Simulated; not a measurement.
# HfGe6Fe6, PBE: a self-consistent calculation at fixed positions

Program: an electronic-structure code (development build), plane waves with its own PAW datasets. The cell is strained, with displaced atoms. It was generated, and needn't be a real material.

## Input

Lengths are in Å, energies in eV and positions fractional. Keys for the starting density, mixing and convergence are left out.

```yaml
crystal:
  lattice:
    - [5.174811, 0.037303, 0.067492]
    - [-2.5551, 4.400452, -0.142896]
    - [0.107649, -0.201028, 8.120343]
  atoms:
    - { symbol: Hf, position: [0.002832, 0.03411, 0.023568] }
    - { symbol: Ge, position: [0.329631, 0.675994, 0.499263] }
    - { symbol: Ge, position: [0.62691, 0.345249, 0.499474] }
    - { symbol: Ge, position: [0.376117, 0.669943, 0.009084] }
    - { symbol: Ge, position: [0.627335, 0.338625, 0.9807] }
    - { symbol: Ge, position: [0.960878, 0.007393, 0.343792] }
    - { symbol: Ge, position: [0.995366, 0.984892, 0.664394] }
    - { symbol: Fe, position: [0.512445, 0.014125, 0.221664] }
    - { symbol: Fe, position: [0.497807, 0.480957, 0.256812] }
    - { symbol: Fe, position: [0.020056, 0.481822, 0.247107] }
    - { symbol: Fe, position: [0.99074, 0.453284, 0.765915] }
    - { symbol: Fe, position: [0.53699, 0.509209, 0.727873] }
    - { symbol: Fe, position: [0.457128, 0.994055, 0.765619] }
kpoints:
  mp_grid: { grid: [4, 4, 3], shift: [0.0, 0.0, 0.0] }
magnetization:
  spin_polarized: false
scf:
  occupations: { method: fermi_dirac }
  lower_state_search: "off"
hamiltonian:
  pseudopotentials: { kind: paw }
  xc: pbe
basis:
  ecutwfc: 420
```

## Result

- Free energy: -68374.3251 eV per cell, -5259.5635 eV per atom (its zero depends on the PAW datasets)
- Energy extrapolated to zero smearing: -68374.0174 eV per cell
- Valence electrons: 206
- k-points at the start of the run: 26
- Spin: not polarised

Electrons near each atom are the smooth valence density's integral over a sphere (radii in Å: Hf 1.40, Ge 1.40, Fe 1.40). The spheres may overlap, only waves up to 11 Å⁻¹ are summed, and the values aren't ionic charges.

| Atom | Electrons |
|---|---|
| Hf 1 | 23.94 |
| Ge 2 | 13.04 |
| Ge 3 | 13.28 |
| Ge 4 | 13.41 |
| Ge 5 | 13.47 |
| Ge 6 | 13.11 |
| Ge 7 | 13.05 |
| Fe 8 | 16.06 |
| Fe 9 | 16.12 |
| Fe 10 | 15.91 |
| Fe 11 | 15.85 |
| Fe 12 | 16.23 |
| Fe 13 | 16.03 |

Long-wave Fourier components of the smooth valence density, as its integral over the cell times exp(-iG·r), in electrons:

| h k l | d, Å | Re | Im |
|---|---|---|---|
| 0 0 1 | 8.111 | 13.1 | -2.52 |
| 1 0 0 | 4.494 | -12.4 | 0.55 |
| 1 -1 0 | 4.434 | 2.23 | 4.14 |
| 0 1 0 | 4.415 | -6.10 | -9.91 |
| 0 0 2 | 4.055 | -23.1 | -6.31 |
| 1 -1 1 | 3.971 | 13.0 | 2.33 |
| 0 1 -1 | 3.961 | 14.2 | -3.29 |
| 1 0 -1 | 3.934 | 6.75 | 1.43 |
| 1 0 1 | 3.928 | 5.48 | -2.73 |
| 1 -1 -1 | 3.814 | -6.21 | 6.90 |
| 0 1 1 | 3.799 | 10.2 | -7.63 |
| 1 -1 2 | 3.067 | 18.5 | -5.89 |
| 0 1 -2 | 3.063 | 7.73 | 9.94 |
| 1 0 -2 | 3.014 | 7.74 | -2.39 |

This state isn't known to be the ground state.
